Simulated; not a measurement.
# N8, a composed functional: a self-consistent calculation at fixed positions

Program: an electronic-structure code (development build), plane waves with its own PAW datasets. The cell is strained, with displaced atoms. It was generated, and needn't be a real material.

## Input

Lengths are in Å, energies in eV and positions fractional. Keys for the starting density, mixing and convergence are left out.

```yaml
crystal:
  lattice:
    - [5.87816621, -0.00593551, -0.04092853]
    - [-0.00593551, 5.82934519, -0.02269167]
    - [-0.04092853, -0.02269167, 5.66631232]
  atoms:
    - { symbol: "N", position: [0.05180315, 0.0566884, 0.05231342] }
    - { symbol: "N", position: [0.44556294, 0.94324287, 0.55293887] }
    - { symbol: "N", position: [0.55421413, 0.44506377, 0.94602251] }
    - { symbol: "N", position: [0.94713033, 0.55288351, 0.44845536] }
    - { symbol: "N", position: [0.94653998, 0.94288071, 0.94490871] }
    - { symbol: "N", position: [0.55601187, 0.05851044, 0.4459599] }
    - { symbol: "N", position: [0.44636926, 0.55396233, 0.05339974] }
    - { symbol: "N", position: [0.05520916, 0.44551581, 0.55394748] }
kpoints:
  mp_grid: { grid: [3, 3, 3], shift: [0.0, 0.0, 0.0] }
magnetization:
  spin_polarized: false
scf:
  occupations: { method: tetrahedron }
  lower_state_search: "off"
hamiltonian:
  pseudopotentials: { kind: paw }
  xc: { exchange: r2scan, correlation: pbe }
basis:
  ecutwfc: 500
```

## Result

- Free energy: -3078.6421 eV per cell, -384.8303 eV per atom (its zero depends on the PAW datasets)
- Valence electrons: 40
- k-points at the start of the run: 14
- Spin: not polarised

Electrons near each atom are the smooth valence density's integral over a sphere (radii in Å: N 1.02). The spheres may overlap, only waves up to 11 Å⁻¹ are summed, and the values aren't ionic charges.

| Atom | Electrons |
|---|---|
| N 1 | 5.61 |
| N 2 | 5.46 |
| N 3 | 5.60 |
| N 4 | 5.65 |
| N 5 | 5.61 |
| N 6 | 5.46 |
| N 7 | 5.60 |
| N 8 | 5.65 |

Long-wave Fourier components of the smooth valence density, as its integral over the cell times exp(-iG·r), in electrons:

| h k l | d, Å | Re | Im |
|---|---|---|---|
| 1 0 0 | 5.878 | 0.06 | 0.04 |
| 0 1 0 | 5.829 | -0.14 | -0.10 |
| 0 0 1 | 5.666 | -0.02 | 0.12 |
| 1 -1 0 | 4.143 | 0.00 | 0.07 |
| 1 1 0 | 4.135 | 0.10 | 0.13 |
| 1 0 -1 | 4.108 | -0.04 | -0.06 |
| 0 1 -1 | 4.079 | 0.15 | 0.06 |
| 1 0 1 | 4.051 | 0.00 | 0.16 |
| 0 1 1 | 4.047 | -0.05 | 0.03 |
| 1 1 -1 | 3.365 | 23.4 | -0.03 |
| 1 -1 -1 | 3.351 | 23.4 | -0.11 |
| 1 -1 1 | 3.337 | 23.5 | 0.02 |
| 1 1 1 | 3.315 | 23.2 | -0.04 |
| 2 0 0 | 2.939 | 19.6 | -0.09 |

This state isn't known to be the ground state.
